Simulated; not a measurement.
# V2Cl2O2, HSE06: a self-consistent calculation at fixed positions

Program: an electronic-structure code (development build), plane waves with its own PAW datasets. The cell is strained, with displaced atoms. It was generated, and needn't be a real material.

## Input

Lengths are in Å, energies in eV and positions fractional. Keys for the starting density, mixing and convergence are left out.

```yaml
crystal:
  lattice:
    - [3.825939, -0.021475, 0.142872]
    - [-0.018748, 3.078949, 0.035413]
    - [0.298974, 0.084884, 7.877576]
  atoms:
    - { symbol: V, position: [0.982546, 0.501598, 0.103656], spin: 2.0 }
    - { symbol: V, position: [0.509057, 0.978201, 0.877673], spin: -2.0 }
    - { symbol: Cl, position: [0.021641, 0.019406, 0.329471] }
    - { symbol: Cl, position: [0.512387, 0.490291, 0.677775] }
    - { symbol: O, position: [0.981872, 0.986787, 0.963527] }
    - { symbol: O, position: [0.516184, 0.491408, 0.038689] }
kpoints:
  mp_grid: { grid: [5, 6, 3], shift: [0, 0, 0] }
magnetization:
  spin_polarized: true
scf:
  occupations: { method: fermi_dirac }
hamiltonian:
  pseudopotentials: { kind: paw }
  xc: hse06
basis:
  ecutwfc: 420
```

## Result

- Free energy: -9124.1687 eV per cell, -1520.6948 eV per atom (its zero depends on the PAW datasets)
- Energy extrapolated to zero smearing: -9124.1687 eV per cell
- Valence electrons: 52
- k-points at the start of the run: 46
- Spin: collinear
- Total spin moment of the cell: about 0.0 μB

Electrons near each atom are the smooth valence density's integral over a sphere (radii in Å: V 1.40, Cl 1.28, O 0.95). The spheres may overlap, only waves up to 11 Å⁻¹ are summed, and the values aren't ionic charges. The spin moments are the program's own, from other spheres that don't overlap.

| Atom | Electrons | Spin moment, μB |
|---|---|---|
| V 1 | 13.10 | 1.41 |
| V 2 | 12.92 | -1.47 |
| Cl 3 | 6.33 | 0.01 |
| Cl 4 | 6.43 | -0.01 |
| O 5 | 5.91 | 0.03 |
| O 6 | 5.87 | -0.02 |

Long-wave Fourier components of the smooth valence density, as its integral over the cell times exp(-iG·r), in electrons:

| h k l | d, Å | Re | Im |
|---|---|---|---|
| 0 0 1 | 7.859 | 23.4 | 1.04 |
| 0 0 2 | 3.930 | 6.56 | 0.54 |
| 1 0 0 | 3.817 | -0.10 | 2.39 |
| 1 0 1 | 3.540 | -0.10 | -14.8 |
| 1 0 -1 | 3.336 | 1.00 | 18.6 |
| 0 1 0 | 3.078 | -0.13 | 0.68 |
| 0 1 1 | 2.889 | -1.84 | 7.68 |
| 1 0 2 | 2.848 | 3.10 | -5.33 |
| 0 1 -1 | 2.844 | 0.21 | -5.18 |
| 1 0 -2 | 2.640 | 1.20 | 7.56 |
| 0 0 3 | 2.620 | 4.03 | -1.92 |
| 0 1 2 | 2.451 | -2.38 | 21.6 |
| 1 -1 0 | 2.412 | -1.35 | -0.32 |
| 0 1 -2 | 2.397 | -0.38 | -20.2 |

This state isn't known to be the ground state. A hybrid can settle in a wrong state on a partly filled d or f shell, so these values are doubtful.
